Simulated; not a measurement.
# YbGe2Al2, PBEsol with spin-orbit coupling: a self-consistent calculation at fixed positions

Program: an electronic-structure code (development build), plane waves with its own PAW datasets. The cell matches entry 8101261 of the Crystallography Open Database, at 1.010 times its volume per atom.

## Input

Lengths are in Å, energies in eV and positions fractional. Keys for the starting density, mixing and convergence are left out.

```yaml
crystal:
  lattice:
    - [2.096651, 3.631503, 0.0]
    - [-2.096651, 3.631503, 0.0]
    - [0.0, 0.0, 7.079315]
  atoms:
    - { symbol: Yb, position: [0.0, 0.0, 0.0], spin: 1, spin_axis: [0.0, 0.0, 1.0] }
    - { symbol: Ge, position: [0.3333, 0.3334, 0.74154] }
    - { symbol: Ge, position: [0.6667, 0.6666, 0.25846] }
    - { symbol: Al, position: [0.3333, 0.3334, 0.368] }
    - { symbol: Al, position: [0.6667, 0.6666, 0.632] }
kpoints:
  mp_grid: { grid: [5, 5, 3], shift: [0.0, 0.0, 0.5] }
magnetization:
  noncollinear: true
  spin_orbit: true
scf:
  occupations: { method: fermi_dirac }
hamiltonian:
  pseudopotentials: { kind: paw_fr }
  xc: pbesol
basis:
  ecutwfc: 420
```

## Result

- Free energy: -23250.5074 eV per cell, -4650.1015 eV per atom (its zero depends on the PAW datasets)
- Energy extrapolated to zero smearing: -23250.4411 eV per cell
- Valence electrons: 58
- k-points at the start of the run: 24
- Spin: spinor wavefunctions, with every site's spin moment under 0.01 μB

Electrons near each atom are the smooth valence density's integral over a sphere (radii in Å: Yb 1.40, Ge 1.40, Al 1.40). The spheres may overlap, only waves up to 11 Å⁻¹ are summed, and the values aren't ionic charges.

| Atom | Electrons |
|---|---|
| Yb 1 | 21.99 |
| Ge 2 | 13.22 |
| Ge 3 | 13.22 |
| Al 4 | 2.12 |
| Al 5 | 2.12 |

Long-wave Fourier components of the smooth valence density, as its integral over the cell times exp(-iG·r), in electrons:

| h k l | d, Å | Re | Im |
|---|---|---|---|
| 0 0 1 | 7.079 | 17.6 | 0.00 |
| 0 1 0 | 3.631 | 6.44 | 0.00 |
| 1 1 0 | 3.631 | 6.46 | 0.00 |
| 1 0 0 | 3.631 | 6.46 | 0.00 |
| 0 0 2 | 3.540 | -3.41 | 0.00 |
| 0 1 1 | 3.231 | 34.8 | 0.00 |
| 0 1 -1 | 3.231 | 1.33 | 0.00 |
| 1 0 1 | 3.231 | 34.8 | 0.00 |
| 1 0 -1 | 3.231 | 1.33 | 0.00 |
| 1 1 1 | 3.231 | 1.33 | 0.00 |
| 1 1 -1 | 3.231 | 34.8 | 0.00 |
| 0 1 2 | 2.535 | 22.0 | 0.00 |
| 0 1 -2 | 2.535 | 24.7 | 0.00 |
| 1 0 2 | 2.535 | 22.0 | 0.00 |

This state isn't known to be the ground state.
